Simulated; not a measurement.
# SrCd, HSE06: a self-consistent calculation at fixed positions

Program: an electronic-structure code (development build), plane waves with its own PAW datasets. The cell is strained, with displaced atoms. It was generated, and needn't be a real material.

## Input

Lengths are in Å, energies in eV and positions fractional. Keys for the starting density, mixing and convergence are left out.

```yaml
crystal:
  lattice:
    - [4.081777, 0.007609, -0.046956]
    - [0.007609, 4.146512, -0.002313]
    - [-0.046956, -0.002313, 4.00591]
  atoms:
    - { symbol: Sr, position: [0.539846, 0.442202, 0.627278] }
    - { symbol: Cd, position: [0.014182, 0.99635, 0.032275] }
kpoints:
  mp_grid: { grid: [3, 3, 3], shift: [0, 0, 0] }
magnetization:
  spin_polarized: false
scf:
  occupations: { method: gaussian, width: 0.0282 }
hamiltonian:
  pseudopotentials: { kind: paw }
  xc: hse06
basis:
  ecutwfc: 420
```

## Result

The hybrid ran on the mesh above. Its free energy and density were then corrected to a 5×4×5 mesh, by adding the change that a PBE run showed between the two meshes.

- Free energy: -11805.2226 eV per cell, -5902.6113 eV per atom (its zero depends on the PAW datasets)
- Valence electrons: 30
- k-points at the start of the run: 14
- Spin: not polarised

Electrons near each atom are the smooth valence density's integral over a sphere (radii in Å: Sr 1.40, Cd 1.40). The spheres may overlap, only waves up to 11 Å⁻¹ are summed, and the values aren't ionic charges.

| Atom | Electrons |
|---|---|
| Sr 1 | 8.02 |
| Cd 2 | 18.72 |

Long-wave Fourier components of the smooth valence density, as its integral over the cell times exp(-iG·r), in electrons:

| h k l | d, Å | Re | Im |
|---|---|---|---|
| 0 1 0 | 4.146 | 10.2 | -1.86 |
| 1 0 0 | 4.081 | 9.89 | 0.12 |
| 0 0 1 | 4.005 | 11.2 | 1.19 |
| 1 1 0 | 2.914 | 17.5 | -0.38 |
| 1 -1 0 | 2.903 | 16.6 | -3.97 |
| 1 0 -1 | 2.892 | 16.7 | 3.77 |
| 0 1 -1 | 2.882 | 14.5 | 6.90 |
| 0 1 1 | 2.879 | 16.8 | -4.19 |
| 1 0 1 | 2.826 | 14.5 | -7.39 |
| 1 1 -1 | 2.376 | 8.91 | -1.19 |
| 1 -1 -1 | 2.368 | 7.71 | 0.38 |
| 1 1 1 | 2.337 | 8.01 | -0.82 |
| 1 -1 1 | 2.333 | 9.85 | -0.11 |
| 0 2 0 | 2.073 | 11.5 | 2.11 |

This state isn't known to be the ground state.
